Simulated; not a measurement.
# CrKP2S7, a composed functional: a self-consistent calculation at fixed positions

Program: an electronic-structure code (development build), plane waves with its own PAW datasets. The cell is a slab in vacuum. It was generated, and needn't be a real material.

## Input

Lengths are in Å, energies in eV and positions fractional. Keys for the starting density, mixing and convergence are left out.

```yaml
crystal:
  lattice:
    - [8.606993, 0.0, 0.0]
    - [0.910541, -6.342639, 0.0]
    - [0.0, 0.0, 20.92733639]
  atoms:
    - { symbol: Cr, position: [0.925673, 0.963459, 0.56220826] }
    - { symbol: K, position: [0.390918, 0.506203, 0.51574752] }
    - { symbol: P, position: [0.10963, 0.918652, 0.41187566] }
    - { symbol: P, position: [0.71828, 0.057582, 0.40616731] }
    - { symbol: S, position: [0.050262, 0.792468, 0.47993468] }
    - { symbol: S, position: [0.73745, 0.213196, 0.47467248] }
    - { symbol: S, position: [0.58742, 0.821886, 0.41554315] }
    - { symbol: S, position: [0.233968, 0.187438, 0.41290659] }
    - { symbol: S, position: [0.743479, 0.683472, 0.56473391] }
    - { symbol: S, position: [0.052929, 0.249787, 0.59383269] }
    - { symbol: S, position: [0.406593, 0.957566, 0.57073633] }
kpoints:
  mp_grid: { grid: [2, 3, 1], shift: [0.0, 0.0, 0.0] }
magnetization:
  spin_polarized: false
scf:
  occupations: { method: fermi_dirac }
  lower_state_search: "off"
hamiltonian:
  pseudopotentials: { kind: paw }
  xc: { exchange: { slater: 0.11, pbe: 0.89 }, correlation: pbe }
efield:
  axis: 3
  dipole_correction: true
basis:
  ecutwfc: 420
```

## Result

- Free energy: -12670.8004 eV per cell, -1151.8909 eV per atom (its zero depends on the PAW datasets)
- Energy extrapolated to zero smearing: -12670.5896 eV per cell
- Valence electrons: 75
- k-points at the start of the run: 4
- Spin: not polarised

Electrons near each atom are the smooth valence density's integral over a sphere (radii in Å: Cr 1.40, K 1.40, P 1.39, S 1.32). The spheres may overlap, only waves up to 11 Å⁻¹ are summed, and the values aren't ionic charges.

| Atom | Electrons |
|---|---|
| Cr 1 | 13.03 |
| K 2 | 7.80 |
| P 3 | 5.16 |
| P 4 | 5.29 |
| S 5 | 5.85 |
| S 6 | 5.68 |
| S 7 | 5.26 |
| S 8 | 5.14 |
| S 9 | 4.92 |
| S 10 | 4.98 |
| S 11 | 4.82 |

Long-wave Fourier components of the smooth valence density, as its integral over the cell times exp(-iG·r), in electrons:

| h k l | d, Å | Re | Im |
|---|---|---|---|
| 0 0 1 | 20.927 | -67.2 | 1.29 |
| 0 0 2 | 10.464 | 46.9 | -3.40 |
| 1 0 0 | 8.520 | 8.86 | 4.02 |
| 1 0 1 | 7.891 | -9.13 | 0.97 |
| 1 0 -1 | 7.891 | -6.29 | -8.50 |
| 0 0 3 | 6.976 | -21.9 | 6.35 |
| 1 0 2 | 6.607 | 7.30 | -4.88 |
| 1 0 -2 | 6.607 | 2.02 | 10.8 |
| 0 1 0 | 6.343 | 21.1 | 4.31 |
| 0 1 1 | 6.070 | -18.6 | -5.45 |
| 0 1 -1 | 6.070 | -17.1 | -3.38 |
| 1 1 0 | 5.474 | 8.82 | 5.10 |
| 0 1 2 | 5.424 | 11.4 | 5.41 |
| 0 1 -2 | 5.424 | 7.81 | 3.60 |

This state isn't known to be the ground state.
